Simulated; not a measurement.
# Fe4Sb4S4, a composed functional: a self-consistent calculation at fixed positions

Program: an electronic-structure code (development build), plane waves with its own PAW datasets. The cell is a slab in vacuum. It was generated, and needn't be a real material.

## Input

Lengths are in Å, energies in eV and positions fractional. Keys for the starting density, mixing and convergence are left out.

```yaml
crystal:
  lattice:
    - [8.328387, 0.0, 0.0]
    - [1.628936, -5.698018, 0.0]
    - [0.0, 0.0, 11.554766]
  atoms:
    - { symbol: Fe, position: [0.035236, 0.314828, 0.033115] }
    - { symbol: Fe, position: [0.585263, 0.225736, 0.071513] }
    - { symbol: Fe, position: [0.323782, 0.840742, 0.226271] }
    - { symbol: Fe, position: [0.775239, 0.925856, 0.201551] }
    - { symbol: Sb, position: [0.180021, 0.264788, 0.228938] }
    - { symbol: Sb, position: [0.776927, 0.549491, 0.295565] }
    - { symbol: Sb, position: [0.179847, 0.899917, 0.037326] }
    - { symbol: Sb, position: [0.045967, 0.809831, 0.31007] }
    - { symbol: S, position: [0.933014, 0.697482, 0.057479] }
    - { symbol: S, position: [0.52709, 0.912675, 0.130937] }
    - { symbol: S, position: [0.423448, 0.449501, 0.208863] }
    - { symbol: S, position: [0.827365, 0.233782, 0.132765] }
kpoints:
  mp_grid: { grid: [3, 3, 1], shift: [0.5, 0.5, 0.0] }
magnetization:
  spin_polarized: false
scf:
  occupations: { method: fermi_dirac }
  lower_state_search: "off"
hamiltonian:
  pseudopotentials: { kind: paw }
  xc:
    exchange: { pbe: { weight: 1.0, kappa: 1.133, mu: 0.1116 } }
    correlation: { pbe: { weight: 1.0, beta: 0.0825 } }
basis:
  ecutwfc: 420
```

## Result

- Free energy: -46791.9846 eV per cell, -3899.3321 eV per atom (its zero depends on the PAW datasets)
- Energy extrapolated to zero smearing: -46791.7493 eV per cell
- Valence electrons: 148
- k-points at the start of the run: 5
- Spin: not polarised

Electrons near each atom are the smooth valence density's integral over a sphere (radii in Å: Fe 1.40, Sb 1.40, S 1.32). The spheres may overlap, only waves up to 11 Å⁻¹ are summed, and the values aren't ionic charges.

| Atom | Electrons |
|---|---|
| Fe 1 | 15.91 |
| Fe 2 | 15.90 |
| Fe 3 | 16.16 |
| Fe 4 | 16.27 |
| Sb 5 | 13.13 |
| Sb 6 | 13.01 |
| Sb 7 | 13.15 |
| Sb 8 | 13.08 |
| S 9 | 5.32 |
| S 10 | 5.53 |
| S 11 | 5.34 |
| S 12 | 5.63 |

Long-wave Fourier components of the smooth valence density, as the integral over the cell of the density times exp(-iG·r), in electrons:

| h k l | d, Å | Re | Im |
|---|---|---|---|
| 0 0 1 | 11.555 | 57.2 | -101 |
| 1 0 0 | 8.008 | 21.9 | -4.06 |
| 1 0 1 | 6.582 | 4.93 | -13.7 |
| 1 0 -1 | 6.582 | 4.52 | 4.73 |
| 0 0 2 | 5.777 | -25.7 | -38.5 |
| 0 1 0 | 5.698 | 17.4 | 2.55 |
| 1 1 0 | 5.396 | 1.12 | -5.09 |
| 0 1 1 | 5.110 | 24.2 | -30.9 |
| 0 1 -1 | 5.110 | 1.67 | -6.89 |
| 1 1 1 | 4.889 | 1.06 | -0.72 |
| 1 1 -1 | 4.889 | 2.68 | -3.90 |
| 1 0 2 | 4.685 | 6.69 | 9.41 |
| 1 0 -2 | 4.685 | 3.77 | -12.7 |
| 1 -1 0 | 4.136 | -8.18 | -13.5 |

This state isn't known to be the ground state. Spin polarisation was switched off, and a magnetic state may lie much lower.
